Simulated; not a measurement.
# AsPr, r2SCAN: a self-consistent calculation at fixed positions

Program: an electronic-structure code (development build), plane waves with its own PAW datasets. The cell is a known structure type with other elements put in, then strained and with its atoms displaced. It was generated, and needn't be a real material.

## Input

Lengths are in Å, energies in eV and positions fractional. Keys for the starting density, mixing and convergence are left out.

```yaml
crystal:
  lattice:
    - [0.008474, 3.102277, 3.113093]
    - [3.117714, -0.007616, 3.129183]
    - [3.110008, 3.110661, 8.9e-05]
  atoms:
    - { symbol: As, position: [0.996046, 0.994112, 0.047971] }
    - { symbol: Pr, position: [0.452762, 0.522961, 0.501868] }
kpoints:
  mp_grid: { grid: [5, 5, 5], shift: [0.5, 0.0, 0.0] }
magnetization:
  spin_polarized: false
scf:
  occupations: { method: fermi_dirac }
  lower_state_search: standard
hamiltonian:
  pseudopotentials: { kind: paw }
  xc: r2scan
basis:
  ecutwfc: 500
```

## Result

- Free energy: -11815.1002 eV per cell, -5907.5501 eV per atom (its zero depends on the PAW datasets)
- Energy extrapolated to zero smearing: -11814.9238 eV per cell
- Valence electrons: 28
- k-points at the start of the run: 63
- Spin: not polarised

Electrons near each atom are the smooth valence density's integral over a sphere (radii in Å: As 1.40, Pr 1.40). The spheres may overlap, only waves up to 11 Å⁻¹ are summed, and the values aren't ionic charges.

| Atom | Electrons |
|---|---|
| As 1 | 14.17 |
| Pr 2 | 10.30 |

Long-wave Fourier components of the smooth valence density, as its integral over the cell times exp(-iG·r), in electrons:

| h k l | d, Å | Re | Im |
|---|---|---|---|
| 0 1 0 | 3.607 | 4.44 | 1.44 |
| 1 1 1 | 3.596 | 4.13 | -3.69 |
| 0 0 1 | 3.595 | 3.87 | -3.30 |
| 1 0 0 | 3.583 | 4.69 | -1.76 |
| 1 1 0 | 3.121 | 16.2 | 1.53 |
| 1 0 1 | 3.110 | 15.6 | -1.22 |
| 0 1 1 | 3.110 | 15.8 | -3.63 |
| 0 1 -1 | 2.209 | 10.5 | 2.17 |
| 1 2 1 | 2.209 | 10.9 | -1.58 |
| 1 1 2 | 2.199 | 9.81 | -3.60 |
| 1 -1 0 | 2.199 | 10.6 | 1.26 |
| 2 1 1 | 2.197 | 10.5 | -0.32 |
| 1 0 -1 | 2.197 | 10.4 | 3.46 |
| 1 2 0 | 1.886 | 4.56 | 0.66 |

This state isn't known to be the ground state.
